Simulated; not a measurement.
# Sr3OGe, r2SCAN: a self-consistent calculation at fixed positions

Program: an electronic-structure code (development build), plane waves with its own PAW datasets. The cell is a slab in vacuum. It was generated, and needn't be a real material.

## Input

Lengths are in Å, energies in eV and positions fractional. Keys for the starting density, mixing and convergence are left out.

```yaml
crystal:
  lattice:
    - [5.050599, 0.0, 0.0]
    - [0.075353, 5.081324, 0.0]
    - [0.0, 0.0, 14.352387]
  atoms:
    - { symbol: Sr, position: [0.015586, 0.500719, 0.249816] }
    - { symbol: Sr, position: [0.474392, 0.022553, 0.270795] }
    - { symbol: Sr, position: [0.497521, 0.469355, 0.087317] }
    - { symbol: O, position: [0.485657, 0.52144, 0.266936] }
    - { symbol: Ge, position: [0.008451, 0.966124, 0.090763] }
kpoints:
  mp_grid: { grid: [4, 4, 1], shift: [0.0, 0.5, 0.0] }
magnetization:
  spin_polarized: false
scf:
  occupations: { method: fermi_dirac }
  lower_state_search: "off"
hamiltonian:
  pseudopotentials: { kind: paw }
  xc: r2scan
basis:
  ecutwfc: 500
```

## Result

- Free energy: -15539.4678 eV per cell, -3107.8936 eV per atom (its zero depends on the PAW datasets)
- Energy extrapolated to zero smearing: -15539.4342 eV per cell
- Valence electrons: 50
- k-points at the start of the run: 8
- Spin: not polarised

Electrons near each atom are the smooth valence density's integral over a sphere (radii in Å: Sr 1.40, O 0.95, Ge 1.40). The spheres may overlap, only waves up to 11 Å⁻¹ are summed, and the values aren't ionic charges.

| Atom | Electrons |
|---|---|
| Sr 1 | 8.11 |
| Sr 2 | 8.05 |
| Sr 3 | 7.98 |
| O 4 | 5.64 |
| Ge 5 | 12.68 |

Long-wave Fourier components of the smooth valence density, as its integral over the cell times exp(-iG·r), in electrons:

| h k l | d, Å | Re | Im |
|---|---|---|---|
| 0 0 1 | 14.352 | 18.0 | -37.4 |
| 0 0 2 | 7.176 | -13.0 | -16.2 |
| 0 1 0 | 5.081 | -0.57 | 1.03 |
| 1 0 0 | 5.050 | -0.25 | -3.10 |
| 0 1 1 | 4.790 | 4.47 | 3.87 |
| 0 1 -1 | 4.790 | 3.47 | -1.74 |
| 0 0 3 | 4.784 | 1.97 | -0.06 |
| 1 0 1 | 4.764 | 3.18 | 2.04 |
| 1 0 -1 | 4.764 | 8.54 | -2.93 |
| 0 1 2 | 4.147 | 8.53 | -3.63 |
| 0 1 -2 | 4.147 | 6.16 | 4.80 |
| 1 0 2 | 4.130 | 6.60 | -5.76 |
| 1 0 -2 | 4.130 | 7.22 | 9.32 |
| 1 1 0 | 3.609 | 10.0 | 3.06 |

This state isn't known to be the ground state.
